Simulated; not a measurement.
# Cs2MoCl6, PBE: a self-consistent calculation at fixed positions

Program: an electronic-structure code (development build), plane waves with its own PAW datasets. The cell is strained, with displaced atoms. It was generated, and needn't be a real material.

## Input

Lengths are in Å, energies in eV and positions fractional. Keys for the starting density, mixing and convergence are left out.

```yaml
crystal:
  lattice:
    - [-0.017169, 5.114699, 5.312578]
    - [4.983009, 0.145169, 5.15024]
    - [4.96944, 4.938792, 0.158738]
  atoms:
    - { symbol: Cs, position: [0.270646, 0.226189, 0.246259] }
    - { symbol: Cs, position: [0.74654, 0.728329, 0.729573] }
    - { symbol: Mo, position: [0.982916, 0.00663, 0.03479] }
    - { symbol: Cl, position: [0.243794, 0.767307, 0.236873] }
    - { symbol: Cl, position: [0.241617, 0.773606, 0.772236] }
    - { symbol: Cl, position: [0.77381, 0.231805, 0.744717] }
    - { symbol: Cl, position: [0.758734, 0.224373, 0.250009] }
    - { symbol: Cl, position: [0.222668, 0.216565, 0.778695] }
    - { symbol: Cl, position: [0.778783, 0.790991, 0.24086] }
kpoints:
  mp_grid: { grid: [3, 3, 3], shift: [0.5, 0.5, 0.5] }
magnetization:
  spin_polarized: false
scf:
  occupations: { method: fermi_dirac }
  lower_state_search: "off"
hamiltonian:
  pseudopotentials: { kind: paw }
  xc: pbe
basis:
  ecutwfc: 420
```

## Result

- Free energy: -22786.1466 eV per cell, -2531.7941 eV per atom (its zero depends on the PAW datasets)
- Energy extrapolated to zero smearing: -22785.9818 eV per cell
- Valence electrons: 74
- k-points at the start of the run: 14
- Spin: not polarised

Electrons near each atom are the smooth valence density's integral over a sphere (radii in Å: Cs 1.40, Mo 1.40, Cl 1.28). The spheres may overlap, only waves up to 11 Å⁻¹ are summed, and the values aren't ionic charges.

| Atom | Electrons |
|---|---|
| Cs 1 | 6.70 |
| Cs 2 | 6.71 |
| Mo 3 | 13.02 |
| Cl 4 | 6.28 |
| Cl 5 | 6.25 |
| Cl 6 | 6.22 |
| Cl 7 | 6.37 |
| Cl 8 | 6.29 |
| Cl 9 | 6.40 |

Long-wave Fourier components of the smooth valence density, as the integral over the cell of the density times exp(-iG·r), in electrons:

| h k l | d, Å | Re | Im |
|---|---|---|---|
| 1 0 0 | 5.940 | 14.4 | 1.10 |
| 1 1 1 | 5.912 | 18.5 | -1.85 |
| 0 1 0 | 5.693 | 17.3 | -0.50 |
| 0 0 1 | 5.671 | 13.0 | -2.43 |
| 1 1 0 | 5.144 | 11.3 | -0.56 |
| 0 1 1 | 4.985 | 10.3 | -4.93 |
| 1 0 1 | 4.947 | 10.2 | -2.99 |
| 2 1 1 | 3.684 | 9.33 | 1.10 |
| 1 0 -1 | 3.580 | 8.15 | -0.20 |
| 1 2 1 | 3.579 | 9.37 | 2.11 |
| 1 -1 0 | 3.522 | 8.22 | 0.49 |
| 1 1 2 | 3.501 | 7.23 | -2.07 |
| 0 1 -1 | 3.458 | 8.33 | 2.86 |
| 2 1 0 | 3.140 | 4.85 | 1.49 |

This state isn't known to be the ground state.
